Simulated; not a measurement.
# Sn2Li5, r2SCAN: a self-consistent calculation at fixed positions

Program: an electronic-structure code (development build), plane waves with its own PAW datasets. The cell is a crystal's, with a point defect. It was generated, and needn't be a real material.

## Input

Lengths are in Å, energies in eV and positions fractional. Keys for the starting density, mixing and convergence are left out.

```yaml
crystal:
  lattice:
    - [2.423184, 4.07029, -0.010674]
    - [-2.421398, 4.069259, -0.040345]
    - [0.040781, -2.75426, 6.535478]
  atoms:
    - { symbol: Sn, position: [0.087431, 0.075755, 0.208321] }
    - { symbol: Li, position: [0.926775, 0.919201, 0.793439] }
    - { symbol: Li, position: [0.483851, 0.545166, 0.504264] }
    - { symbol: Li, position: [0.183251, 0.242192, 0.657617] }
    - { symbol: Sn, position: [0.771211, 0.81014, 0.379467] }
    - { symbol: Li, position: [0.365435, 0.337036, 0.062736] }
    - { symbol: Li, position: [0.643364, 0.697177, 0.958269] }
kpoints:
  mp_grid: { grid: [5, 5, 3], shift: [0.0, 0.0, 0.5] }
magnetization:
  spin_polarized: false
scf:
  occupations: { method: fermi_dirac }
  lower_state_search: "off"
hamiltonian:
  pseudopotentials: { kind: paw }
  xc: r2scan
basis:
  ecutwfc: 500
```

## Result

- Free energy: -13104.2381 eV per cell, -1872.0340 eV per atom (its zero depends on the PAW datasets)
- Energy extrapolated to zero smearing: -13104.2103 eV per cell
- Valence electrons: 43
- k-points at the start of the run: 38
- Spin: not polarised

Electrons near each atom are the smooth valence density's integral over a sphere (radii in Å: Sn 1.40, Li 1.40). The spheres may overlap, only waves up to 11 Å⁻¹ are summed, and the values aren't ionic charges.

| Atom | Electrons |
|---|---|
| Sn 1 | 12.32 |
| Li 2 | 2.73 |
| Li 3 | 2.65 |
| Li 4 | 2.58 |
| Sn 5 | 12.33 |
| Li 6 | 2.66 |
| Li 7 | 2.64 |

Long-wave Fourier components of the smooth valence density, as its integral over the cell times exp(-iG·r), in electrons:

| h k l | d, Å | Re | Im |
|---|---|---|---|
| 0 0 1 | 6.518 | -4.11 | -15.7 |
| 1 0 0 | 4.076 | 7.95 | 3.65 |
| 0 1 0 | 4.056 | 10.9 | 4.53 |
| 1 1 -1 | 3.994 | 9.89 | -4.85 |
| 0 1 -1 | 3.853 | -1.04 | 2.15 |
| 1 0 -1 | 3.825 | -0.57 | -0.46 |
| 1 1 0 | 3.740 | -3.76 | -2.90 |
| 0 0 2 | 3.259 | -4.52 | 3.08 |
| 1 0 1 | 3.176 | 1.92 | -11.3 |
| 1 1 -2 | 3.147 | 3.41 | 12.8 |
| 0 1 1 | 3.142 | 1.64 | -13.4 |
| 0 1 -2 | 2.875 | 2.94 | 3.79 |
| 1 0 -2 | 2.844 | 2.38 | 5.71 |
| 1 1 1 | 2.802 | 0.43 | -2.72 |

This state isn't known to be the ground state.
